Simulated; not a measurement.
# Cu2CaS2, a composed functional: a self-consistent calculation at fixed positions

Program: an electronic-structure code (development build), plane waves with its own PAW datasets. The cell is strained, with displaced atoms. It was generated, and needn't be a real material.

## Input

Lengths are in Å, energies in eV and positions fractional. Keys for the starting density, mixing and convergence are left out.

```yaml
crystal:
  lattice:
    - [2.056534, 3.289039, 0.01509]
    - [-2.150721, 3.343419, -0.070157]
    - [0.141134, -0.052636, 6.50221]
  atoms:
    - { symbol: Cu, position: [0.312119, 0.352737, 0.381081] }
    - { symbol: Cu, position: [0.665295, 0.648522, 0.610325] }
    - { symbol: Ca, position: [0.013009, 0.993001, 0.005355] }
    - { symbol: S, position: [0.331781, 0.351529, 0.757165] }
    - { symbol: S, position: [0.676613, 0.660515, 0.269246] }
kpoints:
  mp_grid: { grid: [5, 5, 3], shift: [0.0, 0.0, 0.0] }
magnetization:
  spin_polarized: false
scf:
  occupations: { method: tetrahedron }
  lower_state_search: "off"
hamiltonian:
  pseudopotentials: { kind: paw }
  xc:
    exchange: { pbe: { weight: 1.0, kappa: 0.468, mu: 0.25 } }
    correlation: pbesol
basis:
  ecutwfc: 420
```

## Result

- Free energy: -16906.4143 eV per cell, -3381.2829 eV per atom (its zero depends on the PAW datasets)
- Valence electrons: 60
- k-points at the start of the run: 38
- Spin: not polarised

Electrons near each atom are the smooth valence density's integral over a sphere (radii in Å: Cu 1.40, Ca 1.40, S 1.32). The spheres may overlap, only waves up to 11 Å⁻¹ are summed, and the values aren't ionic charges.

| Atom | Electrons |
|---|---|
| Cu 1 | 18.62 |
| Cu 2 | 18.69 |
| Ca 3 | 8.46 |
| S 4 | 5.44 |
| S 5 | 5.51 |

Long-wave Fourier components of the smooth valence density, as its integral over the cell times exp(-iG·r), in electrons:

| h k l | d, Å | Re | Im |
|---|---|---|---|
| 0 0 1 | 6.497 | -18.7 | -0.97 |
| 0 1 0 | 3.594 | -16.2 | 0.49 |
| 1 0 0 | 3.508 | -10.6 | -1.44 |
| 1 1 0 | 3.315 | -10.5 | -0.94 |
| 0 0 2 | 3.249 | 3.97 | 0.81 |
| 0 1 -1 | 3.205 | 30.4 | -0.68 |
| 1 0 1 | 3.122 | 3.26 | -1.98 |
| 0 1 1 | 3.088 | 8.05 | -0.56 |
| 1 0 -1 | 3.053 | 28.1 | 0.64 |
| 1 1 -1 | 2.972 | 2.96 | -0.21 |
| 1 1 1 | 2.934 | 27.8 | 2.80 |
| 0 1 -2 | 2.464 | -16.2 | 2.15 |
| 1 0 2 | 2.416 | 27.4 | 1.77 |
| 0 1 2 | 2.359 | 24.3 | 0.50 |

This state isn't known to be the ground state.
